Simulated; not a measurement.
# Bi2HgBr4, PBE: a self-consistent calculation at fixed positions

Program: an electronic-structure code (development build), plane waves with its own PAW datasets. The cell is a known structure type with other elements put in, at an estimated volume. It was generated, and needn't be a real material.

## Input

Lengths are in Å, energies in eV and positions fractional. Keys for the starting density, mixing and convergence are left out.

```yaml
crystal:
  lattice:
    - [0.0, 6.343961, 0.0]
    - [6.343961, 0.0, 0.0]
    - [3.171981, 3.171981, -6.342936]
  atoms:
    - { symbol: Bi, position: [0.75, 0.25, 0.5] }
    - { symbol: Hg, position: [0.0, 0.0, 0.0] }
    - { symbol: Br, position: [0.365, 0.405, 0.73] }
    - { symbol: Br, position: [0.595, 0.095, 0.27] }
    - { symbol: Br, position: [0.905, 0.865, 0.73] }
    - { symbol: Br, position: [0.135, 0.635, 0.27] }
    - { symbol: Bi, position: [0.5, 0.5, 0.0] }
kpoints:
  mp_grid: { grid: [3, 3, 3], shift: [0.0, 0.0, 0.0] }
magnetization:
  spin_polarized: false
scf:
  occupations: { method: methfessel_paxton, width: 0.1163 }
  lower_state_search: "off"
hamiltonian:
  pseudopotentials: { kind: paw }
  xc: pbe
total_charge: -1
basis:
  ecutwfc: 420
```

## Result

- Free energy: -49732.2149 eV per cell, -7104.6021 eV per atom (its zero depends on the PAW datasets)
- Energy extrapolated to zero smearing: -49732.2157 eV per cell
- Valence electrons: 79
- k-points at the start of the run: 6
- Spin: not polarised

Electrons near each atom are the smooth valence density's integral over a sphere (radii in Å: Bi 1.40, Hg 1.40, Br 1.40). The spheres may overlap, only waves up to 11 Å⁻¹ are summed, and the values aren't ionic charges.

| Atom | Electrons |
|---|---|
| Bi 1 | 12.77 |
| Hg 2 | 18.65 |
| Br 3 | 6.11 |
| Br 4 | 6.11 |
| Br 5 | 6.11 |
| Br 6 | 6.11 |
| Bi 7 | 12.76 |

Long-wave Fourier components of the smooth valence density, as its integral over the cell times exp(-iG·r), in electrons:

| h k l | d, Å | Re | Im |
|---|---|---|---|
| 0 0 1 | 6.343 | 14.9 | 0.00 |
| 0 1 0 | 5.674 | 5.26 | -10.0 |
| 0 1 1 | 5.674 | 5.26 | 10.0 |
| 1 0 0 | 5.674 | 5.26 | 10.0 |
| 1 0 1 | 5.674 | 5.26 | -10.0 |
| 1 1 1 | 4.486 | 15.7 | 0.00 |
| 1 -1 0 | 4.486 | 15.7 | 0.00 |
| 1 1 2 | 3.663 | 33.4 | -15.0 |
| 1 -1 1 | 3.663 | 33.4 | 15.0 |
| 1 -1 -1 | 3.663 | 33.4 | -15.0 |
| 1 1 0 | 3.663 | 33.4 | 15.0 |
| 0 1 -1 | 3.519 | 5.01 | 10.1 |
| 1 0 -1 | 3.519 | 5.01 | -10.1 |
| 0 1 2 | 3.519 | 5.01 | -10.1 |

This state isn't known to be the ground state.
